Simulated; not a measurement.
# K2Zn2Sb2, a composed functional: a self-consistent calculation at fixed positions

Program: an electronic-structure code (development build), plane waves with its own PAW datasets. The cell is a known structure type with other elements put in, at an estimated volume, with no exact symmetry. It was generated, and needn't be a real material.

## Input

Lengths are in Å, energies in eV and positions fractional. Keys for the starting density, mixing and convergence are left out.

```yaml
crystal:
  lattice:
    - [4.5841832, -0.0294619, -0.00355505]
    - [-2.31760662, 3.93254761, 0.03850356]
    - [-0.00822188, 0.09807957, 10.66072575]
  atoms:
    - { symbol: K, position: [0.996229, 0.009646, 0.007612] }
    - { symbol: K, position: [0.99528, 0.991258, 0.500207] }
    - { symbol: Zn, position: [0.301463, 0.647957, 0.747411] }
    - { symbol: Zn, position: [0.676299, 0.368095, 0.242838] }
    - { symbol: Sb, position: [0.346239, 0.67652, 0.254319] }
    - { symbol: Sb, position: [0.677462, 0.35138, 0.764558] }
kpoints:
  mp_grid: { grid: [5, 5, 2], shift: [0.5, 0.0, 0.0] }
magnetization:
  spin_polarized: false
scf:
  occupations: { method: fermi_dirac, width: 0.1086 }
  lower_state_search: "off"
hamiltonian:
  pseudopotentials: { kind: paw }
  xc: { exchange: rpw86, correlation: lyp }
basis:
  ecutwfc: 420
```

## Result

- Free energy: -22876.3086 eV per cell, -3812.7181 eV per atom (its zero depends on the PAW datasets)
- Energy extrapolated to zero smearing: -22876.3068 eV per cell
- Valence electrons: 72
- k-points at the start of the run: 26
- Spin: not polarised

Electrons near each atom are the smooth valence density's integral over a sphere (radii in Å: K 1.40, Zn 1.40, Sb 1.40). The spheres may overlap, only waves up to 11 Å⁻¹ are summed, and the values aren't ionic charges.

| Atom | Electrons |
|---|---|
| K 1 | 7.83 |
| K 2 | 7.83 |
| Zn 3 | 11.27 |
| Zn 4 | 11.27 |
| Sb 5 | 13.25 |
| Sb 6 | 13.24 |

Long-wave Fourier components of the smooth valence density, as the integral over the cell of the density times exp(-iG·r), in electrons:

| h k l | d, Å | Re | Im |
|---|---|---|---|
| 0 0 1 | 10.659 | 1.25 | -0.42 |
| 0 0 2 | 5.330 | -31.5 | 0.95 |
| 1 -1 0 | 3.979 | -6.90 | -0.84 |
| 1 0 0 | 3.934 | -5.99 | 0.65 |
| 0 1 0 | 3.917 | -11.2 | 1.58 |
| 1 -1 -1 | 3.741 | -2.51 | 1.02 |
| 1 -1 1 | 3.715 | 1.68 | -2.97 |
| 1 0 1 | 3.701 | -1.17 | 3.87 |
| 0 1 1 | 3.699 | 2.72 | -3.23 |
| 1 0 -1 | 3.681 | 0.34 | -0.69 |
| 0 1 -1 | 3.655 | -3.91 | -1.06 |
| 0 0 3 | 3.553 | -2.74 | -0.53 |
| 1 -1 -2 | 3.205 | 26.9 | 2.37 |
| 0 1 2 | 3.185 | 31.8 | -2.65 |

This state isn't known to be the ground state.
